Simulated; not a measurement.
# TiNaSe2, a composed functional: a self-consistent calculation at fixed positions

Program: an electronic-structure code (development build), plane waves with its own PAW datasets. The cell is a known structure type with other elements put in, at an estimated volume. It was generated, and needn't be a real material.

## Input

Lengths are in Å, energies in eV and positions fractional. Keys for the starting density, mixing and convergence are left out.

```yaml
crystal:
  lattice:
    - [1.797957, 3.114151, 0.0]
    - [-1.797957, 3.114151, 0.0]
    - [-1.797957, 1.038047, 7.110975]
  atoms:
    - { symbol: Ti, position: [0.0, 0.0, 0.0] }
    - { symbol: Na, position: [0.5, 0.0, 0.5] }
    - { symbol: Se, position: [0.274, 0.452, 0.822] }
    - { symbol: Se, position: [0.726, 0.548, 0.178] }
kpoints:
  mp_grid: { grid: [6, 6, 3], shift: [0.0, 0.5, 0.5] }
magnetization:
  spin_polarized: false
scf:
  occupations: { method: fermi_dirac }
  lower_state_search: "off"
hamiltonian:
  pseudopotentials: { kind: paw }
  xc:
    exchange: { pbe: { weight: 1.0, kappa: 0.671, mu: 0.2543 } }
    correlation: pbe
basis:
  ecutwfc: 420
```

## Result

- Free energy: -14968.0029 eV per cell, -3742.0007 eV per atom (its zero depends on the PAW datasets)
- Energy extrapolated to zero smearing: -14967.9535 eV per cell
- Valence electrons: 53
- k-points at the start of the run: 33
- Spin: not polarised

Electrons near each atom are the smooth valence density's integral over a sphere (radii in Å: Ti 1.40, Na 1.40, Se 1.40). The spheres may overlap, only waves up to 11 Å⁻¹ are summed, and the values aren't ionic charges.

| Atom | Electrons |
|---|---|
| Ti 1 | 11.40 |
| Na 2 | 8.26 |
| Se 3 | 15.36 |
| Se 4 | 15.36 |

Long-wave Fourier components of the smooth valence density, as its integral over the cell times exp(-iG·r), in electrons:

| h k l | d, Å | Re | Im |
|---|---|---|---|
| 0 0 1 | 7.111 | 15.4 | 0.00 |
| 0 0 2 | 3.555 | 0.25 | 0.00 |
| 1 0 0 | 3.082 | -2.56 | 0.00 |
| 0 1 1 | 3.082 | -2.56 | 0.00 |
| 1 1 0 | 3.082 | -2.56 | 0.00 |
| 1 0 -1 | 2.989 | -6.92 | 0.00 |
| 0 1 0 | 2.989 | -6.92 | 0.00 |
| 1 1 1 | 2.989 | -6.92 | 0.00 |
| 1 0 1 | 2.689 | 29.7 | 0.00 |
| 0 1 2 | 2.689 | 29.7 | 0.00 |
| 1 1 -1 | 2.689 | 29.7 | 0.00 |
| 1 0 -2 | 2.515 | -13.0 | 0.00 |
| 1 1 2 | 2.515 | -13.0 | 0.00 |
| 0 1 -1 | 2.515 | -13.0 | 0.00 |

This state isn't known to be the ground state.
